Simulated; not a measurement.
# TmCl2, r2SCAN: a self-consistent calculation at fixed positions

Program: an electronic-structure code (development build), plane waves with its own PAW datasets. The cell is a known structure type with other elements put in, at an estimated volume. It was generated, and needn't be a real material.

## Input

Lengths are in Å, energies in eV and positions fractional. Keys for the starting density, mixing and convergence are left out.

```yaml
crystal:
  lattice:
    - [0.0, 3.35673051, 3.35673051]
    - [3.35673051, 0.0, 3.35673051]
    - [3.35673051, 3.35673051, 0.0]
  atoms:
    - { symbol: Tm, position: [0.0, 0.0, 0.0], spin: 1.0 }
    - { symbol: Cl, position: [0.25, 0.25, 0.25] }
    - { symbol: Cl, position: [0.75, 0.75, 0.75] }
kpoints:
  mp_grid: { grid: [5, 5, 5], shift: [0.0, 0.0, 0.0] }
magnetization:
  spin_polarized: true
scf:
  occupations: { method: fermi_dirac, width: 0.0259 }
hamiltonian:
  pseudopotentials: { kind: paw }
  xc: r2scan
basis:
  ecutwfc: 500
```

## Result

- Free energy: -15097.4377 eV per cell, -5032.4792 eV per atom (its zero depends on the PAW datasets)
- Energy extrapolated to zero smearing: -15097.4376 eV per cell
- Valence electrons: 37
- k-points at the start of the run: 10
- Spin: collinear
- Total spin moment of the cell: about 1.0 μB

Electrons near each atom are the smooth valence density's integral over a sphere (radii in Å: Tm 1.40, Cl 1.28). The spheres may overlap, only waves up to 11 Å⁻¹ are summed, and the values aren't ionic charges. The spin moments are the program's own, from other spheres that don't overlap.

| Atom | Electrons | Spin moment, μB |
|---|---|---|
| Tm 1 | 20.81 | 1.03 |
| Cl 2 | 6.29 | 0.00 |
| Cl 3 | 6.29 | 0.00 |

Long-wave Fourier components of the smooth valence density, as the integral over the cell of the density times exp(-iG·r), in electrons:

| h k l | d, Å | Re | Im |
|---|---|---|---|
| 0 1 0 | 3.876 | 17.9 | 0.00 |
| 1 0 0 | 3.876 | 17.9 | 0.00 |
| 0 0 1 | 3.876 | 17.9 | 0.00 |
| 1 1 1 | 3.876 | 17.9 | 0.00 |
| 1 1 0 | 3.357 | 8.63 | 0.00 |
| 0 1 1 | 3.357 | 8.63 | 0.00 |
| 1 0 1 | 3.357 | 8.63 | 0.00 |
| 1 2 1 | 2.374 | 18.3 | 0.00 |
| 1 -1 0 | 2.374 | 18.3 | 0.00 |
| 2 1 1 | 2.374 | 18.3 | 0.00 |
| 0 1 -1 | 2.374 | 18.3 | 0.00 |
| 1 0 -1 | 2.374 | 18.3 | 0.00 |
| 1 1 2 | 2.374 | 18.3 | 0.00 |
| 1 2 0 | 2.024 | 11.9 | 0.00 |

This state isn't known to be the ground state. An open f shell has many self-consistent states, and a run often ends in a higher one.
